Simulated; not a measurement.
# Co2TaB4, r2SCAN +U: a self-consistent calculation at fixed positions

Program: an electronic-structure code (development build), plane waves with its own PAW datasets. The cell is a known structure type with other elements put in, at an estimated volume. It was generated, and needn't be a real material.

## Input

Lengths are in Å, energies in eV and positions fractional. Keys for the starting density, mixing and convergence are left out.

```yaml
crystal:
  lattice:
    - [0.0, 0.0, 3.057922]
    - [3.119729, 0.0, 0.0]
    - [1.559864, 6.368138, -1.528961]
  atoms:
    - { symbol: Co, position: [0.18, 0.82, 0.36] }
    - { symbol: Co, position: [0.82, 0.18, 0.64] }
    - { symbol: Ta, position: [0.5, 0.0, 0.0] }
    - { symbol: B, position: [0.375, 0.625, 0.75] }
    - { symbol: B, position: [0.625, 0.375, 0.25] }
    - { symbol: B, position: [0.944, 0.556, 0.888] }
    - { symbol: B, position: [0.056, 0.444, 0.112] }
kpoints:
  mp_grid: { grid: [6, 6, 3], shift: [0.5, 0.0, 0.0] }
magnetization:
  spin_polarized: false
scf:
  occupations: { method: fermi_dirac, width: 0.0255 }
  lower_state_search: "off"
hamiltonian:
  pseudopotentials: { kind: paw }
  xc: r2scan
  hubbard:
    projectors: all-electron-ortho-atomic
    sites: [{ species: Co, l: d, u_eff: 3.82 }]
basis:
  ecutwfc: 500
```

## Result

- Free energy: -20827.5893 eV per cell, -2975.3699 eV per atom (its zero depends on the PAW datasets)
- Energy extrapolated to zero smearing: -20827.5860 eV per cell
- Valence electrons: 59
- k-points at the start of the run: 54
- Spin: not polarised

Electrons near each atom are the smooth valence density's integral over a sphere (radii in Å: Co 1.39, Ta 1.40, B 1.15). The spheres may overlap, only waves up to 11 Å⁻¹ are summed, and the values aren't ionic charges.

| Atom | Electrons |
|---|---|
| Co 1 | 16.91 |
| Co 2 | 16.91 |
| Ta 3 | 12.14 |
| B 4 | 3.29 |
| B 5 | 3.29 |
| B 6 | 4.04 |
| B 7 | 4.04 |

Eigenvalues of the Hubbard occupation matrices (for one spin):

- Co 1 3d: 0.69 0.70 0.74 0.88 0.94
- Co 2 3d: 0.69 0.70 0.74 0.88 0.94

Long-wave Fourier components of the smooth valence density, as its integral over the cell times exp(-iG·r), in electrons:

| h k l | d, Å | Re | Im |
|---|---|---|---|
| 0 0 1 | 6.368 | -5.33 | 0.00 |
| 0 0 2 | 3.184 | -0.33 | 0.00 |
| 0 1 0 | 3.030 | 12.8 | 0.00 |
| 0 1 1 | 3.030 | 12.8 | 0.00 |
| 1 0 0 | 2.973 | 4.94 | 0.00 |
| 1 0 -1 | 2.973 | 4.94 | 0.00 |
| 0 1 2 | 2.514 | -16.7 | 0.00 |
| 0 1 -1 | 2.514 | -16.7 | 0.00 |
| 1 0 1 | 2.481 | -24.6 | 0.00 |
| 1 0 -2 | 2.481 | -24.6 | 0.00 |
| 1 1 0 | 2.184 | 16.3 | 0.00 |
| 1 -1 -1 | 2.184 | 16.3 | 0.00 |
| 0 0 3 | 2.123 | 20.9 | 0.00 |
| 1 1 1 | 2.066 | -17.2 | 0.00 |

This state isn't known to be the ground state.
